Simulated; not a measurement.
# Rh5Sr2B4, PBE: a self-consistent calculation at fixed positions

Program: an electronic-structure code (development build), plane waves with its own PAW datasets. The cell is strained, with displaced atoms. It was generated, and needn't be a real material.

## Input

Lengths are in Å, energies in eV and positions fractional. Keys for the starting density, mixing and convergence are left out.

```yaml
crystal:
  lattice:
    - [-5.455296, -0.023995, -0.015342]
    - [2.743753, 0.065839, 5.731251]
    - [2.749329, 4.970097, 0.054014]
  atoms:
    - { symbol: Rh, position: [0.276588, 0.512563, 0.534318] }
    - { symbol: Rh, position: [0.779345, 0.504647, 0.540946] }
    - { symbol: Rh, position: [0.008458, 0.999201, 0.505552] }
    - { symbol: Rh, position: [0.526266, 0.003747, 0.527686] }
    - { symbol: Rh, position: [0.482781, 0.99409, 0.011125] }
    - { symbol: Sr, position: [0.082594, 0.264506, 0.968061] }
    - { symbol: Sr, position: [0.841128, 0.678656, 0.990349] }
    - { symbol: B, position: [0.436892, 0.236698, 0.655746] }
    - { symbol: B, position: [0.77995, 0.262502, 0.335476] }
    - { symbol: B, position: [0.551135, 0.734247, 0.327658] }
    - { symbol: B, position: [0.220041, 0.773317, 0.686116] }
kpoints:
  mp_grid: { grid: [4, 3, 4], shift: [0.5, 0.5, 0.0] }
magnetization:
  spin_polarized: false
scf:
  occupations: { method: fermi_dirac }
  lower_state_search: "off"
hamiltonian:
  pseudopotentials: { kind: paw }
  xc: pbe
basis:
  ecutwfc: 420
```

## Result

- Free energy: -39731.2611 eV per cell, -3611.9328 eV per atom (its zero depends on the PAW datasets)
- Energy extrapolated to zero smearing: -39731.1981 eV per cell
- Valence electrons: 117
- k-points at the start of the run: 24
- Spin: not polarised

Electrons near each atom are the smooth valence density's integral over a sphere (radii in Å: Rh 1.40, Sr 1.40, B 1.15). The spheres may overlap, only waves up to 11 Å⁻¹ are summed, and the values aren't ionic charges.

| Atom | Electrons |
|---|---|
| Rh 1 | 16.62 |
| Rh 2 | 16.77 |
| Rh 3 | 16.77 |
| Rh 4 | 16.69 |
| Rh 5 | 16.60 |
| Sr 6 | 8.23 |
| Sr 7 | 8.21 |
| B 8 | 3.17 |
| B 9 | 2.90 |
| B 10 | 2.94 |
| B 11 | 3.23 |

Long-wave Fourier components of the smooth valence density, as its integral over the cell times exp(-iG·r), in electrons:

| h k l | d, Å | Re | Im |
|---|---|---|---|
| 0 1 0 | 5.723 | 11.0 | 1.12 |
| 0 0 1 | 4.957 | -31.7 | 10.6 |
| 1 -1 -1 | 4.446 | -9.15 | -0.99 |
| 1 0 0 | 4.403 | -6.83 | 2.12 |
| 1 0 -1 | 4.402 | -7.31 | -1.29 |
| 1 -1 0 | 4.390 | -10.6 | 0.11 |
| 0 1 1 | 3.782 | 9.45 | -4.43 |
| 0 1 -1 | 3.713 | 8.37 | 3.04 |
| 1 -2 -1 | 3.006 | -17.9 | 2.76 |
| 1 1 0 | 2.983 | -15.5 | -3.75 |
| 1 -2 0 | 2.971 | -16.4 | 0.70 |
| 1 1 -1 | 2.966 | -17.1 | -4.42 |
| 0 2 0 | 2.861 | 39.0 | -4.39 |
| 1 -1 -2 | 2.766 | -1.50 | -4.73 |

This state isn't known to be the ground state.
